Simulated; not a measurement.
# CsIF6, r2SCAN: a self-consistent calculation at fixed positions

Program: an electronic-structure code (development build), plane waves with its own PAW datasets. The cell is a known structure type with other elements put in, then strained and with its atoms displaced. It was generated, and needn't be a real material.

## Input

Lengths are in Å, energies in eV and positions fractional. Keys for the starting density, mixing and convergence are left out.

```yaml
crystal:
  lattice:
    - [4.096964, 2.421378, 2.866474]
    - [-4.085309, 2.409783, 2.859355]
    - [-0.004214, -4.733714, 2.78217]
  atoms:
    - { symbol: Cs, position: [0.510753, 0.520039, 0.469466] }
    - { symbol: I, position: [0.965484, 0.030177, 0.021944] }
    - { symbol: F, position: [0.196485, 0.249335, 0.90823] }
    - { symbol: F, position: [0.933664, 0.197413, 0.300081] }
    - { symbol: F, position: [0.252376, 0.936209, 0.223655] }
    - { symbol: F, position: [0.799151, 0.711582, 0.072541] }
    - { symbol: F, position: [0.034864, 0.809122, 0.725707] }
    - { symbol: F, position: [0.72801, 0.054016, 0.807114] }
kpoints:
  mp_grid: { grid: [4, 4, 4], shift: [0.0, 0.0, 0.0] }
magnetization:
  spin_polarized: false
scf:
  occupations: { method: fermi_dirac, width: 0.0496 }
  lower_state_search: "off"
hamiltonian:
  pseudopotentials: { kind: paw }
  xc: r2scan
basis:
  ecutwfc: 500
```

## Result

- Free energy: -18068.3518 eV per cell, -2258.5440 eV per atom (its zero depends on the PAW datasets)
- Energy extrapolated to zero smearing: -18068.3518 eV per cell
- Valence electrons: 68
- k-points at the start of the run: 36
- Spin: not polarised

Electrons near each atom are the smooth valence density's integral over a sphere (radii in Å: Cs 1.40, I 1.40, F 0.96). The spheres may overlap, only waves up to 11 Å⁻¹ are summed, and the values aren't ionic charges.

| Atom | Electrons |
|---|---|
| Cs 1 | 6.67 |
| I 2 | 16.87 |
| F 3 | 6.78 |
| F 4 | 6.90 |
| F 5 | 6.76 |
| F 6 | 6.75 |
| F 7 | 6.75 |
| F 8 | 6.94 |

Long-wave Fourier components of the smooth valence density, as its integral over the cell times exp(-iG·r), in electrons:

| h k l | d, Å | Re | Im |
|---|---|---|---|
| 1 0 0 | 5.490 | 22.8 | 4.40 |
| 0 1 0 | 5.474 | 22.5 | -1.47 |
| 0 0 1 | 5.412 | 19.2 | -2.40 |
| 1 0 -1 | 4.123 | 18.7 | 3.61 |
| 0 1 -1 | 4.113 | 18.2 | -2.03 |
| 1 -1 0 | 4.091 | 22.0 | 3.41 |
| 1 1 0 | 3.692 | 14.6 | -1.22 |
| 1 0 1 | 3.632 | 13.4 | 2.56 |
| 0 1 1 | 3.630 | 14.5 | -1.75 |
| 1 1 -1 | 3.322 | 14.4 | 5.51 |
| 1 -1 -1 | 3.265 | 14.3 | 2.86 |
| 1 -1 1 | 3.262 | 13.0 | 2.78 |
| 1 1 1 | 2.835 | -19.9 | -2.54 |
| 2 0 0 | 2.745 | 0.34 | 3.66 |

This state isn't known to be the ground state.
